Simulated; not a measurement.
# MgSi15C16, PBE: a self-consistent calculation at fixed positions

Program: an electronic-structure code (development build), plane waves with its own PAW datasets. The cell is a crystal's, with a point defect. It was generated, and needn't be a real material.

## Input

Lengths are in Å, energies in eV and positions fractional. Keys for the starting density, mixing and convergence are left out.

```yaml
crystal:
  lattice:
    - [-4.40813027, 4.40813027, 4.40813027]
    - [4.40813027, -4.40813027, 4.40813027]
    - [4.40813027, 4.40813027, -4.40813027]
  atoms:
    - { symbol: Mg, position: [0.0, 0.0, 0.0] }
    - { symbol: Si, position: [0.0, 0.25, 0.75] }
    - { symbol: Si, position: [0.0, 0.5, 0.5] }
    - { symbol: Si, position: [0.0, 0.75, 0.25] }
    - { symbol: Si, position: [0.25, 0.0, 0.75] }
    - { symbol: Si, position: [0.25, 0.25, 0.5] }
    - { symbol: Si, position: [0.25, 0.5, 0.25] }
    - { symbol: Si, position: [0.25, 0.75, 0.0] }
    - { symbol: Si, position: [0.5, 0.0, 0.5] }
    - { symbol: Si, position: [0.5, 0.25, 0.25] }
    - { symbol: Si, position: [0.5, 0.5, 0.0] }
    - { symbol: Si, position: [0.5, 0.75, 0.75] }
    - { symbol: Si, position: [0.75, 0.0, 0.25] }
    - { symbol: Si, position: [0.75, 0.25, 0.0] }
    - { symbol: Si, position: [0.75, 0.5, 0.75] }
    - { symbol: Si, position: [0.75, 0.75, 0.5] }
    - { symbol: C, position: [0.25, 0.25, 0.25], spin: 0.25 }
    - { symbol: C, position: [0.25, 0.5, 0.0] }
    - { symbol: C, position: [0.25, 0.75, 0.75] }
    - { symbol: C, position: [0.25, 0.0, 0.5] }
    - { symbol: C, position: [0.5, 0.25, 0.0] }
    - { symbol: C, position: [0.5, 0.5, 0.75] }
    - { symbol: C, position: [0.5, 0.75, 0.5] }
    - { symbol: C, position: [0.5, 0.0, 0.25] }
    - { symbol: C, position: [0.75, 0.25, 0.75] }
    - { symbol: C, position: [0.75, 0.5, 0.5] }
    - { symbol: C, position: [0.75, 0.75, 0.25] }
    - { symbol: C, position: [0.75, 0.0, 0.0], spin: 0.25 }
    - { symbol: C, position: [0.0, 0.25, 0.5] }
    - { symbol: C, position: [0.0, 0.5, 0.25] }
    - { symbol: C, position: [0.0, 0.75, 0.0], spin: 0.25 }
    - { symbol: C, position: [0.0, 0.0, 0.75], spin: 0.25 }
kpoints:
  mp_grid: { grid: [3, 3, 3], shift: [0.5, 0.5, 0.5] }
magnetization:
  spin_polarized: true
scf:
  occupations: { method: gaussian, width: 0.0433 }
hamiltonian:
  pseudopotentials: { kind: paw }
  xc: pbe
basis:
  ecutwfc: 420
total_charge: -1
```

## Result

- Free energy: -15467.4702 eV per cell, -483.3584 eV per atom (its zero depends on the PAW datasets)
- Energy extrapolated to zero smearing: -15467.4676 eV per cell
- Valence electrons: 135
- k-points at the start of the run: 4
- Spin: collinear
- Total spin moment of the cell: about 1.0 μB

Electrons near each atom are the smooth valence density's integral over a sphere (radii in Å: Mg 1.40, Si 1.40, C 1.06). The spheres may overlap, only waves up to 11 Å⁻¹ are summed, and the values aren't ionic charges. The spin moments are the program's own, from other spheres that don't overlap.

| Atom | Electrons | Spin moment, μB |
|---|---|---|
| Mg 1 | 10.59 | 0.02 |
| Si 2 | 4.42 | 0.00 |
| Si 3 | 4.41 | 0.00 |
| Si 4 | 4.42 | 0.00 |
| Si 5 | 4.42 | 0.00 |
| Si 6 | 4.42 | 0.00 |
| Si 7 | 4.42 | 0.00 |
| Si 8 | 4.42 | 0.00 |
| Si 9 | 4.41 | 0.00 |
| Si 10 | 4.42 | 0.00 |
| Si 11 | 4.41 | 0.00 |
| Si 12 | 4.42 | 0.00 |
| Si 13 | 4.42 | 0.00 |
| Si 14 | 4.42 | 0.00 |
| Si 15 | 4.42 | 0.00 |
| Si 16 | 4.42 | 0.00 |
| C 17 | 4.14 | 0.10 |
| C 18 | 4.20 | 0.02 |
| C 19 | 4.20 | 0.02 |
| C 20 | 4.20 | 0.02 |
| C 21 | 4.20 | 0.02 |
| C 22 | 4.20 | 0.02 |
| C 23 | 4.20 | 0.02 |
| C 24 | 4.20 | 0.02 |
| C 25 | 4.20 | 0.02 |
| C 26 | 4.20 | 0.02 |
| C 27 | 4.20 | 0.02 |
| C 28 | 4.14 | 0.10 |
| C 29 | 4.20 | 0.02 |
| C 30 | 4.20 | 0.02 |
| C 31 | 4.14 | 0.10 |
| C 32 | 4.14 | 0.10 |

Long-wave Fourier components of the smooth valence density, as its integral over the cell times exp(-iG·r), in electrons:

| h k l | d, Å | Re | Im |
|---|---|---|---|
| 0 0 1 | 6.234 | 6.22 | 0.00 |
| 0 1 0 | 6.234 | 6.22 | 0.00 |
| 0 1 -1 | 6.234 | 6.22 | 0.00 |
| 1 0 0 | 6.234 | 6.22 | 0.00 |
| 1 0 -1 | 6.234 | 6.22 | 0.00 |
| 1 -1 0 | 6.234 | 6.22 | 0.00 |
| 1 1 -1 | 4.408 | 6.17 | 0.00 |
| 1 -1 1 | 4.408 | 6.17 | 0.00 |
| 1 -1 -1 | 4.408 | 6.17 | 0.00 |
| 0 1 1 | 3.599 | 6.20 | 0.09 |
| 0 1 -2 | 3.599 | 6.20 | 0.09 |
| 1 0 1 | 3.599 | 6.20 | 0.09 |
| 1 0 -2 | 3.599 | 6.20 | 0.09 |
| 1 -2 0 | 3.599 | 6.20 | 0.09 |

This state isn't known to be the ground state.
